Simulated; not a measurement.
# BC2N, PBE: a self-consistent calculation at fixed positions

Program: an electronic-structure code (development build), plane waves with its own PAW datasets. The cell is strained, with displaced atoms. It was generated, and needn't be a real material.

## Input

Lengths are in Å, energies in eV and positions fractional. Keys for the starting density, mixing and convergence are left out.

```yaml
crystal:
  lattice:
    - [2.543471, 0.035295, 0.068503]
    - [0.034937, 2.672174, -0.066999]
    - [0.097202, -0.09604, 3.516597]
  atoms:
    - { symbol: B, position: [0.494044, 0.991924, 0.124644] }
    - { symbol: C, position: [0.99175, 0.001746, 0.861466] }
    - { symbol: C, position: [0.987181, 0.511525, 0.631118] }
    - { symbol: "N", position: [0.49916, 0.500859, 0.378992] }
kpoints:
  mp_grid: { grid: [7, 7, 5], shift: [0.0, 0.5, 0.0] }
magnetization:
  spin_polarized: false
scf:
  occupations: { method: fermi_dirac, width: 0.0293 }
  lower_state_search: "off"
hamiltonian:
  pseudopotentials: { kind: paw }
  xc: pbe
basis:
  ecutwfc: 420
```

## Result

- Free energy: -1041.6553 eV per cell, -260.4138 eV per atom (its zero depends on the PAW datasets)
- Energy extrapolated to zero smearing: -1041.6553 eV per cell
- Valence electrons: 16
- k-points at the start of the run: 123
- Spin: not polarised

Electrons near each atom are the smooth valence density's integral over a sphere (radii in Å: B 1.15, C 1.06, N 1.02). The spheres may overlap, only waves up to 11 Å⁻¹ are summed, and the values aren't ionic charges.

| Atom | Electrons |
|---|---|
| B 1 | 4.16 |
| C 2 | 4.67 |
| C 3 | 4.51 |
| N 4 | 5.39 |

Long-wave Fourier components of the smooth valence density, as the integral over the cell of the density times exp(-iG·r), in electrons:

| h k l | d, Å | Re | Im |
|---|---|---|---|
| 0 0 1 | 3.509 | -1.32 | 0.28 |
| 0 1 0 | 2.668 | -1.55 | 0.19 |
| 1 0 0 | 2.540 | -0.13 | 0.22 |
| 0 1 -1 | 2.181 | 4.38 | -1.37 |
| 1 0 1 | 2.114 | 1.08 | 4.19 |
| 0 1 1 | 2.071 | 3.89 | 1.18 |
| 1 0 -1 | 2.005 | 1.31 | -3.78 |
| 1 1 0 | 1.867 | 1.52 | 0.06 |
| 1 -1 0 | 1.813 | 1.45 | -0.06 |
| 0 0 2 | 1.754 | -0.12 | 1.35 |
| 1 -1 1 | 1.663 | -0.16 | -0.74 |
| 1 1 1 | 1.651 | -0.27 | -0.82 |
| 1 1 -1 | 1.646 | -0.18 | 0.88 |
| 1 -1 -1 | 1.563 | -0.29 | 0.86 |

This state isn't known to be the ground state.
